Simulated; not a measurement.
# SnMn3, a composed functional: a self-consistent calculation at fixed positions

Program: an electronic-structure code (development build), plane waves with its own PAW datasets. The cell is a known structure type with other elements put in, at an estimated volume. It was generated, and needn't be a real material.

## Input

Lengths are in Å, energies in eV and positions fractional. Keys for the starting density, mixing and convergence are left out.

```yaml
crystal:
  lattice:
    - [4.007091, 0.0, 0.0]
    - [0.0, 4.007091, 0.0]
    - [0.0, 0.0, 4.007091]
  atoms:
    - { symbol: Sn, position: [0.0, 0.0, 0.0] }
    - { symbol: Mn, position: [0.0, 0.5, 0.5], spin: 4.5 }
    - { symbol: Mn, position: [0.5, 0.0, 0.5], spin: 4.5 }
    - { symbol: Mn, position: [0.5, 0.5, 0.0], spin: 4.5 }
kpoints:
  mp_grid: { grid: [3, 3, 3], shift: [0, 0, 0] }
magnetization:
  spin_polarized: true
scf:
  occupations: { method: fermi_dirac }
hamiltonian:
  pseudopotentials: { kind: paw }
  xc: { exchange: pbesol, correlation: pbesol, exx: { coeff: 0.167 } }
basis:
  ecutwfc: 420
```

## Result

The hybrid ran on the mesh above. Its free energy and density were then corrected to a 5×5×5 mesh, by adding the change that a PBEsol run showed between the two meshes.

- Free energy: -17587.2921 eV per cell, -4396.8230 eV per atom (its zero depends on the PAW datasets)
- Valence electrons: 59
- Spin: collinear
- Total spin moment of the cell: about 11.0 μB

Electrons near each atom are the smooth valence density's integral over a sphere (radii in Å: Sn 1.40, Mn 1.40). The spheres may overlap, only waves up to 11 Å⁻¹ are summed, and the values aren't ionic charges. The spin moments are the program's own, from other spheres that don't overlap.

| Atom | Electrons | Spin moment, μB |
|---|---|---|
| Sn 1 | 12.51 | -0.21 |
| Mn 2 | 14.29 | 3.81 |
| Mn 3 | 14.29 | 3.81 |
| Mn 4 | 14.29 | 3.83 |

Long-wave Fourier components of the smooth valence density, as its integral over the cell times exp(-iG·r), in electrons:

| h k l | d, Å | Re | Im |
|---|---|---|---|
| 0 0 1 | 4.007 | -1.99 | 0.00 |
| 0 1 0 | 4.007 | -1.99 | 0.00 |
| 1 0 0 | 4.007 | -1.99 | 0.00 |
| 0 1 1 | 2.833 | -2.20 | 0.00 |
| 0 1 -1 | 2.833 | -2.20 | 0.00 |
| 1 0 1 | 2.833 | -2.20 | 0.00 |
| 1 0 -1 | 2.833 | -2.20 | 0.00 |
| 1 1 0 | 2.833 | -2.22 | 0.00 |
| 1 -1 0 | 2.833 | -2.22 | 0.00 |
| 1 1 1 | 2.313 | 32.0 | 0.00 |
| 1 1 -1 | 2.313 | 32.0 | 0.00 |
| 1 -1 1 | 2.313 | 32.0 | 0.00 |
| 1 -1 -1 | 2.313 | 32.0 | 0.00 |
| 0 0 2 | 2.003 | 27.8 | 0.00 |

This state isn't known to be the ground state.
